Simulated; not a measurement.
# Cs9Ga3F18, r2SCAN: a self-consistent calculation at fixed positions

Program: an electronic-structure code (development build), plane waves with its own PAW datasets. The cell is a slab in vacuum. It was generated, and needn't be a real material.

## Input

Lengths are in Å, energies in eV and positions fractional. Keys for the starting density, mixing and convergence are left out.

```yaml
crystal:
  lattice:
    - [6.712168, 0.0, 0.0]
    - [3.393812, -5.792701, 0.0]
    - [0.0, 0.0, 31.90012966]
  atoms:
    - { symbol: Cs, position: [0.031402, 0.079088, 0.39513118] }
    - { symbol: Cs, position: [0.329241, 0.474636, 0.56524865] }
    - { symbol: Cs, position: [0.667593, 0.859516, 0.7335434] }
    - { symbol: Cs, position: [0.358865, 0.410018, 0.30960291] }
    - { symbol: Cs, position: [0.69482, 0.770282, 0.47998455] }
    - { symbol: Cs, position: [0.014472, 0.16098, 0.64845143] }
    - { symbol: Cs, position: [0.05946, 0.038289, 0.2664566] }
    - { symbol: Cs, position: [0.352994, 0.432676, 0.43638319] }
    - { symbol: Cs, position: [0.675443, 0.816793, 0.60360936] }
    - { symbol: Ga, position: [0.70846, 0.730386, 0.34791335] }
    - { symbol: Ga, position: [0.02338, 0.119528, 0.52121782] }
    - { symbol: Ga, position: [0.34549, 0.501379, 0.6945666] }
    - { symbol: F, position: [0.833143, 0.871479, 0.31804164] }
    - { symbol: F, position: [0.139736, 0.257784, 0.48954554] }
    - { symbol: F, position: [0.464556, 0.623652, 0.6578829] }
    - { symbol: F, position: [0.97104, 0.605378, 0.38644533] }
    - { symbol: F, position: [0.296711, 0.98338, 0.55774046] }
    - { symbol: F, position: [0.628388, 0.374937, 0.72825333] }
    - { symbol: F, position: [0.567784, 0.609008, 0.38454081] }
    - { symbol: F, position: [0.873648, 0.994524, 0.55647589] }
    - { symbol: F, position: [0.192495, 0.387993, 0.72667346] }
    - { symbol: F, position: [0.439223, 0.870141, 0.31529179] }
    - { symbol: F, position: [0.755558, 0.25115, 0.4865801] }
    - { symbol: F, position: [0.065713, 0.633798, 0.6592591] }
    - { symbol: F, position: [0.580538, 0.009414, 0.38956927] }
    - { symbol: F, position: [0.882929, 0.396907, 0.55799866] }
    - { symbol: F, position: [0.201053, 0.788654, 0.72911228] }
    - { symbol: F, position: [0.830809, 0.469138, 0.31709321] }
    - { symbol: F, position: [0.146968, 0.849091, 0.48860649] }
    - { symbol: F, position: [0.462124, 0.219744, 0.65841463] }
kpoints:
  mp_grid: { grid: [3, 3, 1], shift: [0.0, 0.0, 0.0] }
magnetization:
  spin_polarized: false
scf:
  occupations: { method: fermi_dirac }
  lower_state_search: "off"
hamiltonian:
  pseudopotentials: { kind: paw }
  xc: r2scan
efield:
  axis: 3
  dipole_correction: true
basis:
  ecutwfc: 500
```

## Result

- Free energy: -77153.8082 eV per cell, -2571.7936 eV per atom (its zero depends on the PAW datasets)
- Energy extrapolated to zero smearing: -77153.7136 eV per cell
- Valence electrons: 246
- k-points at the start of the run: 5
- Spin: not polarised

Electrons near each atom are the smooth valence density's integral over a sphere (radii in Å: Cs 1.40, Ga 1.40, F 0.96). The spheres may overlap, only waves up to 11 Å⁻¹ are summed, and the values aren't ionic charges.

| Atom | Electrons |
|---|---|
| Cs 1 | 6.67 |
| Cs 2 | 6.67 |
| Cs 3 | 6.67 |
| Cs 4 | 6.66 |
| Cs 5 | 6.67 |
| Cs 6 | 6.66 |
| Cs 7 | 6.68 |
| Cs 8 | 6.73 |
| Cs 9 | 6.74 |
| Ga 10 | 13.31 |
| Ga 11 | 13.17 |
| Ga 12 | 12.95 |
| F 13 | 6.77 |
| F 14 | 6.78 |
| F 15 | 6.76 |
| F 16 | 6.74 |
| F 17 | 6.74 |
| F 18 | 6.67 |
| F 19 | 6.74 |
| F 20 | 6.74 |
| F 21 | 6.70 |
| F 22 | 6.76 |
| F 23 | 6.75 |
| F 24 | 6.72 |
| F 25 | 6.71 |
| F 26 | 6.73 |
| F 27 | 6.66 |
| F 28 | 6.77 |
| F 29 | 6.75 |
| F 30 | 6.72 |

Long-wave Fourier components of the smooth valence density, as its integral over the cell times exp(-iG·r), in electrons:

| h k l | d, Å | Re | Im |
|---|---|---|---|
| 0 0 1 | 31.900 | -154 | 12.7 |
| 0 0 2 | 15.950 | -5.82 | 0.81 |
| 0 0 3 | 10.633 | 53.9 | -14.9 |
| 0 0 4 | 7.975 | 8.10 | -4.35 |
| 0 0 5 | 6.380 | -51.5 | 35.1 |
| 1 1 0 | 5.824 | 4.74 | -4.68 |
| 0 1 0 | 5.793 | -5.12 | 9.56 |
| 1 0 0 | 5.791 | 5.42 | -0.62 |
| 1 1 1 | 5.729 | -24.3 | 30.8 |
| 1 1 -1 | 5.729 | 18.4 | -8.36 |
| 0 1 1 | 5.699 | 8.47 | -16.9 |
| 0 1 -1 | 5.699 | -17.8 | 17.3 |
| 1 0 1 | 5.698 | 15.3 | -11.3 |
| 1 0 -1 | 5.698 | -39.3 | 4.48 |

This state isn't known to be the ground state.
